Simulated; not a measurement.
# Zr8Br8, PBE: a self-consistent calculation at fixed positions

Program: an electronic-structure code (development build), plane waves with its own PAW datasets. The cell is a slab in vacuum. It was generated, and needn't be a real material.

## Input

Lengths are in Å, energies in eV and positions fractional. Keys for the starting density, mixing and convergence are left out.

```yaml
crystal:
  lattice:
    - [3.535198, 0.0, 0.0]
    - [-1.760454, -3.050274, 0.0]
    - [0.0, 0.0, 46.520679]
  atoms:
    - { symbol: Zr, position: [0.035079, 0.023258, 0.128146] }
    - { symbol: Zr, position: [0.346439, 0.679613, 0.329918] }
    - { symbol: Zr, position: [0.71162, 0.346664, 0.532621] }
    - { symbol: Zr, position: [0.039044, 0.024909, 0.735776] }
    - { symbol: Zr, position: [0.332791, 0.653306, 0.075476] }
    - { symbol: Zr, position: [0.673837, 0.343414, 0.277765] }
    - { symbol: Zr, position: [0.02156, 0.015422, 0.48186] }
    - { symbol: Zr, position: [0.360082, 0.671007, 0.685289] }
    - { symbol: Br, position: [0.657482, 0.313416, 0.035024] }
    - { symbol: Br, position: [0.00881, 0.995613, 0.238537] }
    - { symbol: Br, position: [0.351705, 0.670117, 0.44075] }
    - { symbol: Br, position: [0.690861, 0.353641, 0.6433] }
    - { symbol: Br, position: [0.67448, 0.335134, 0.167876] }
    - { symbol: Br, position: [0.013673, 0.00066, 0.370187] }
    - { symbol: Br, position: [0.358291, 0.679363, 0.572806] }
    - { symbol: Br, position: [0.69597, 0.339414, 0.775183] }
kpoints:
  mp_grid: { grid: [6, 6, 1], shift: [0.5, 0.0, 0.0] }
magnetization:
  spin_polarized: false
scf:
  occupations: { method: fermi_dirac }
  lower_state_search: "off"
hamiltonian:
  pseudopotentials: { kind: paw }
  xc: pbe
basis:
  ecutwfc: 420
```

## Result

- Free energy: -55752.1464 eV per cell, -3484.5091 eV per atom (its zero depends on the PAW datasets)
- Energy extrapolated to zero smearing: -55752.0726 eV per cell
- Valence electrons: 152
- k-points at the start of the run: 18
- Spin: not polarised

Electrons near each atom are the smooth valence density's integral over a sphere (radii in Å: Zr 1.40, Br 1.40). The spheres may overlap, only waves up to 11 Å⁻¹ are summed, and the values aren't ionic charges.

| Atom | Electrons |
|---|---|
| Zr 1 | 9.93 |
| Zr 2 | 9.92 |
| Zr 3 | 9.95 |
| Zr 4 | 9.97 |
| Zr 5 | 9.91 |
| Zr 6 | 9.95 |
| Zr 7 | 9.93 |
| Zr 8 | 9.91 |
| Br 9 | 6.16 |
| Br 10 | 6.19 |
| Br 11 | 6.16 |
| Br 12 | 6.14 |
| Br 13 | 6.18 |
| Br 14 | 6.17 |
| Br 15 | 6.17 |
| Br 16 | 6.19 |

Long-wave Fourier components of the smooth valence density, as its integral over the cell times exp(-iG·r), in electrons:

| h k l | d, Å | Re | Im |
|---|---|---|---|
| 0 0 1 | 46.521 | -28.3 | -19.1 |
| 0 0 2 | 23.260 | -11.8 | -28.5 |
| 0 0 3 | 15.507 | 5.04 | -25.1 |
| 0 0 4 | 11.630 | 16.0 | -14.4 |
| 0 0 5 | 9.304 | -35.3 | 7.00 |
| 0 0 6 | 7.753 | 1.21 | -0.18 |
| 0 0 7 | 6.646 | -0.64 | -2.26 |
| 0 0 8 | 5.815 | 0.98 | -6.00 |
| 0 0 9 | 5.169 | 4.28 | -8.26 |
| 0 0 10 | 4.652 | -21.3 | 7.26 |
| 0 0 11 | 4.229 | 1.33 | 1.83 |
| 0 0 12 | 3.877 | 1.94 | 1.50 |
| 0 0 13 | 3.579 | 0.59 | 1.97 |
| 0 0 14 | 3.323 | -1.09 | 5.03 |

This state isn't known to be the ground state.
